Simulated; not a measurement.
# Bi2CaAl2, a composed functional: a self-consistent calculation at fixed positions

Program: an electronic-structure code (development build), plane waves with its own PAW datasets. The cell is a known structure type with other elements put in, then strained and with its atoms displaced. It was generated, and needn't be a real material.

## Input

Lengths are in Å, energies in eV and positions fractional. Keys for the starting density, mixing and convergence are left out.

```yaml
crystal:
  lattice:
    - [-0.070077, 4.312326, -0.102496]
    - [4.475688, -0.070077, 0.009853]
    - [2.190445, 2.249704, -5.588969]
  atoms:
    - { symbol: Bi, position: [0.358965, 0.360987, 0.256023] }
    - { symbol: Bi, position: [0.570578, 0.571668, 0.802029] }
    - { symbol: Ca, position: [0.012689, 0.966793, 0.026953] }
    - { symbol: Al, position: [0.738972, 0.202074, 0.515979] }
    - { symbol: Al, position: [0.264919, 0.754528, 0.522651] }
kpoints:
  mp_grid: { grid: [3, 3, 2], shift: [0, 0, 0] }
magnetization:
  spin_polarized: false
scf:
  occupations: { method: fermi_dirac, width: 0.1326 }
hamiltonian:
  pseudopotentials: { kind: paw }
  xc:
    exchange: pbe
    correlation: pbe
    exx: { coeff: 0.479, omega: 0.147 }
basis:
  ecutwfc: 420
```

## Result

The hybrid ran on the mesh above. Its free energy and density were then corrected to a 5×4×3 mesh, by adding the change that a PBE run showed between the two meshes.

- Free energy: -27699.0964 eV per cell, -5539.8193 eV per atom (its zero depends on the PAW datasets)
- Valence electrons: 46
- k-points at the start of the run: 10
- Spin: not polarised

Electrons near each atom are the smooth valence density's integral over a sphere (radii in Å: Bi 1.40, Ca 1.40, Al 1.40). The spheres may overlap, only waves up to 11 Å⁻¹ are summed, and the values aren't ionic charges.

| Atom | Electrons |
|---|---|
| Bi 1 | 13.37 |
| Bi 2 | 13.33 |
| Ca 3 | 8.44 |
| Al 4 | 2.31 |
| Al 5 | 2.29 |

Long-wave Fourier components of the smooth valence density, as its integral over the cell times exp(-iG·r), in electrons:

| h k l | d, Å | Re | Im |
|---|---|---|---|
| 0 0 1 | 5.538 | 7.56 | -1.53 |
| 0 1 0 | 4.153 | -8.83 | -1.95 |
| 0 1 1 | 4.144 | -8.55 | -0.18 |
| 1 0 1 | 4.079 | -7.96 | -2.36 |
| 1 0 0 | 3.952 | -9.02 | -4.04 |
| 1 -1 0 | 3.153 | 21.0 | -1.31 |
| 1 1 1 | 3.055 | 20.2 | 3.75 |
| 1 0 2 | 2.870 | 13.3 | -3.38 |
| 0 1 -1 | 2.852 | 11.6 | 4.76 |
| 0 1 2 | 2.843 | 13.9 | -2.01 |
| 1 -1 1 | 2.784 | 7.39 | -2.85 |
| 0 0 2 | 2.769 | -7.61 | 3.15 |
| 1 0 -1 | 2.740 | 11.6 | 3.24 |
| 1 1 2 | 2.711 | 6.03 | -1.08 |

This state isn't known to be the ground state.
